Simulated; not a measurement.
# SrNiO3, r2SCAN +U: a self-consistent calculation at fixed positions

Program: an electronic-structure code (development build), plane waves with its own PAW datasets. The cell is a crystal's, with a point defect. It was generated, and needn't be a real material.

## Input

Lengths are in Å, energies in eV and positions fractional. Keys for the starting density, mixing and convergence are left out.

```yaml
crystal:
  lattice:
    - [4.039671, 0.050179, 0.008806]
    - [0.050179, 3.826677, -0.03981]
    - [0.008806, -0.03981, 3.798347]
  atoms:
    - { symbol: Sr, position: [0.081713, 0.060413, 0.950903] }
    - { symbol: Ni, position: [0.559954, 0.567425, 0.444303] }
    - { symbol: O, position: [0.448608, 0.512037, 0.062376] }
    - { symbol: O, position: [0.040577, 0.493585, 0.417127] }
    - { symbol: O, position: [0.512022, 0.050759, 0.457231] }
kpoints:
  mp_grid: { grid: [5, 5, 5], shift: [0.5, 0.5, 0.0] }
magnetization:
  spin_polarized: false
scf:
  occupations: { method: fermi_dirac }
  lower_state_search: "off"
hamiltonian:
  pseudopotentials: { kind: paw }
  xc: r2scan
  hubbard:
    projectors: all-electron-ortho-atomic
    sites: [{ species: Ni, l: d, u: 4.12, j: 0.42 }]
basis:
  ecutwfc: 500
```

## Result

- Free energy: -11102.8866 eV per cell, -2220.5773 eV per atom (its zero depends on the PAW datasets)
- Energy extrapolated to zero smearing: -11102.8630 eV per cell
- Valence electrons: 46
- k-points at the start of the run: 63
- Spin: not polarised

Electrons near each atom are the smooth valence density's integral over a sphere (radii in Å: Sr 1.40, Ni 1.38, O 0.95). The spheres may overlap, only waves up to 11 Å⁻¹ are summed, and the values aren't ionic charges.

| Atom | Electrons |
|---|---|
| Sr 1 | 8.11 |
| Ni 2 | 19.23 |
| O 3 | 5.88 |
| O 4 | 5.60 |
| O 5 | 5.66 |

Eigenvalues of the Hubbard occupation matrices (for one spin):

- Ni 2 3d: 0.52 0.65 0.97 0.99 0.99

Long-wave Fourier components of the smooth valence density, as its integral over the cell times exp(-iG·r), in electrons:

| h k l | d, Å | Re | Im |
|---|---|---|---|
| 1 0 0 | 4.039 | -13.5 | -0.12 |
| 0 1 0 | 3.825 | -13.1 | 2.41 |
| 0 0 1 | 3.798 | -12.8 | -9.04 |
| 1 1 0 | 2.813 | 7.71 | -9.10 |
| 1 0 1 | 2.773 | 12.9 | -1.26 |
| 1 0 -1 | 2.760 | 10.1 | -12.9 |
| 1 -1 0 | 2.742 | 12.6 | 1.86 |
| 0 1 -1 | 2.724 | 8.47 | -12.5 |
| 0 1 1 | 2.667 | 12.2 | 3.05 |
| 1 1 -1 | 2.274 | 4.76 | 5.20 |
| 1 1 1 | 2.248 | 2.45 | 3.49 |
| 1 -1 1 | 2.243 | 2.33 | -1.39 |
| 1 -1 -1 | 2.204 | 0.07 | 2.02 |
| 2 0 0 | 2.019 | 17.1 | -9.33 |

This state isn't known to be the ground state.
